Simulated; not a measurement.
# Cl6CaF4, a composed functional: a self-consistent calculation at fixed positions

Program: an electronic-structure code (development build), plane waves with its own PAW datasets. The cell is a known structure type with other elements put in, at an estimated volume. It was generated, and needn't be a real material.

## Input

Lengths are in Å, energies in eV and positions fractional. Keys for the starting density, mixing and convergence are left out.

```yaml
crystal:
  lattice:
    - [6.135502, 0.0, 0.0]
    - [0.567208, 6.161063, 0.0]
    - [1.761168, 1.8213, 6.670194]
  atoms:
    - { symbol: Cl, position: [0.1227, 0.6477, 0.1084] }
    - { symbol: Cl, position: [0.8773, 0.3523, 0.8916] }
    - { symbol: Ca, position: [0.0, 0.0, 0.0] }
    - { symbol: Cl, position: [0.2157, 0.0229, 0.6954] }
    - { symbol: Cl, position: [0.7843, 0.9771, 0.3046] }
    - { symbol: Cl, position: [0.27, 0.127, 0.0884] }
    - { symbol: Cl, position: [0.73, 0.873, 0.9116] }
    - { symbol: F, position: [0.50408, 0.4202, 0.28775] }
    - { symbol: F, position: [0.49592, 0.5798, 0.71225] }
    - { symbol: F, position: [0.27738, 0.68076, 0.45809] }
    - { symbol: F, position: [0.72262, 0.31924, 0.54191] }
kpoints:
  mp_grid: { grid: [3, 3, 3], shift: [0.0, 0.0, 0.0] }
magnetization:
  spin_polarized: false
scf:
  occupations: { method: fermi_dirac }
  lower_state_search: "off"
hamiltonian:
  pseudopotentials: { kind: paw }
  xc: { exchange: pbe, correlation: vwn5 }
basis:
  ecutwfc: 420
```

## Result

- Free energy: -11680.2523 eV per cell, -1061.8411 eV per atom (its zero depends on the PAW datasets)
- Energy extrapolated to zero smearing: -11679.8004 eV per cell
- Valence electrons: 80
- k-points at the start of the run: 14
- Spin: not polarised

Electrons near each atom are the smooth valence density's integral over a sphere (radii in Å: Cl 1.28, Ca 1.40, F 0.96). The spheres may overlap, only waves up to 11 Å⁻¹ are summed, and the values aren't ionic charges.

| Atom | Electrons |
|---|---|
| Cl 1 | 6.02 |
| Cl 2 | 6.02 |
| Ca 3 | 10.02 |
| Cl 4 | 6.02 |
| Cl 5 | 6.02 |
| Cl 6 | 6.07 |
| Cl 7 | 6.07 |
| F 8 | 6.36 |
| F 9 | 6.36 |
| F 10 | 6.36 |
| F 11 | 6.36 |

Long-wave Fourier components of the smooth valence density, as its integral over the cell times exp(-iG·r), in electrons:

| h k l | d, Å | Re | Im |
|---|---|---|---|
| 0 0 1 | 6.670 | 7.94 | 0.00 |
| 1 0 0 | 5.944 | 2.17 | 0.00 |
| 0 1 0 | 5.944 | 3.72 | 0.00 |
| 0 1 1 | 5.164 | 13.6 | 0.00 |
| 1 0 1 | 5.057 | 13.7 | 0.00 |
| 1 1 1 | 4.356 | 5.87 | 0.00 |
| 1 1 0 | 4.256 | 24.4 | 0.00 |
| 1 -1 0 | 4.151 | 7.67 | 0.00 |
| 1 0 -1 | 4.001 | 18.5 | 0.00 |
| 0 1 -1 | 3.951 | 13.0 | 0.00 |
| 1 -1 -1 | 3.560 | 11.4 | 0.00 |
| 1 -1 1 | 3.490 | 9.45 | 0.00 |
| 0 0 2 | 3.335 | 5.07 | 0.00 |
| 0 1 2 | 3.303 | 4.13 | 0.00 |

This state isn't known to be the ground state.
